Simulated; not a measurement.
# PbPd2, HSE06: a self-consistent calculation at fixed positions

Program: an electronic-structure code (development build), plane waves with its own PAW datasets. The cell is a known structure type with other elements put in, at an estimated volume. It was generated, and needn't be a real material.

## Input

Lengths are in Å, energies in eV and positions fractional. Keys for the starting density, mixing and convergence are left out.

```yaml
crystal:
  lattice:
    - [3.63657796, 0.0, 0.0]
    - [-1.81828948, 3.14937307, 0.0]
    - [0.0, 0.0, 5.57023194]
  atoms:
    - { symbol: Pb, position: [0.0, 0.0, 0.0] }
    - { symbol: Pd, position: [0.33333, 0.66667, 0.265], spin: 1.0 }
    - { symbol: Pd, position: [0.66667, 0.33333, 0.735], spin: 1.0 }
kpoints:
  mp_grid: { grid: [3, 3, 2], shift: [0, 0, 0] }
magnetization:
  spin_polarized: true
scf:
  occupations: { method: fermi_dirac }
hamiltonian:
  pseudopotentials: { kind: paw }
  xc: hse06
basis:
  ecutwfc: 420
```

## Result

The hybrid ran on the mesh above. Its free energy and density were then corrected to a 6×6×3 mesh, by adding the change that a PBE run showed between the two meshes.

- Free energy: -25859.9801 eV per cell, -8619.9934 eV per atom (its zero depends on the PAW datasets)
- Valence electrons: 50
- k-points at the start of the run: 6
- Spin: collinear, with every site's spin moment under 0.01 μB

Electrons near each atom are the smooth valence density's integral over a sphere (radii in Å: Pb 1.40, Pd 1.40). The spheres may overlap, only waves up to 11 Å⁻¹ are summed, and the values aren't ionic charges.

| Atom | Electrons |
|---|---|
| Pb 1 | 12.39 |
| Pd 2 | 17.36 |
| Pd 3 | 17.36 |

Long-wave Fourier components of the smooth valence density, as the integral over the cell of the density times exp(-iG·r), in electrons:

| h k l | d, Å | Re | Im |
|---|---|---|---|
| 0 0 1 | 5.570 | 8.38 | 0.00 |
| 0 1 0 | 3.149 | -4.29 | 0.00 |
| 1 -1 0 | 3.149 | -4.29 | 0.00 |
| 1 0 0 | 3.149 | -4.29 | 0.00 |
| 0 0 2 | 2.785 | -14.7 | 0.00 |
| 0 1 1 | 2.741 | 26.4 | 0.00 |
| 0 1 -1 | 2.741 | -11.0 | 0.00 |
| 1 -1 1 | 2.741 | 26.4 | 0.00 |
| 1 -1 -1 | 2.741 | -11.0 | 0.00 |
| 1 0 1 | 2.741 | -11.0 | 0.00 |
| 1 0 -1 | 2.741 | 26.4 | 0.00 |
| 0 1 2 | 2.086 | 9.97 | 0.00 |
| 0 1 -2 | 2.086 | 14.9 | 0.00 |
| 1 0 2 | 2.086 | 14.9 | 0.00 |

This state isn't known to be the ground state.
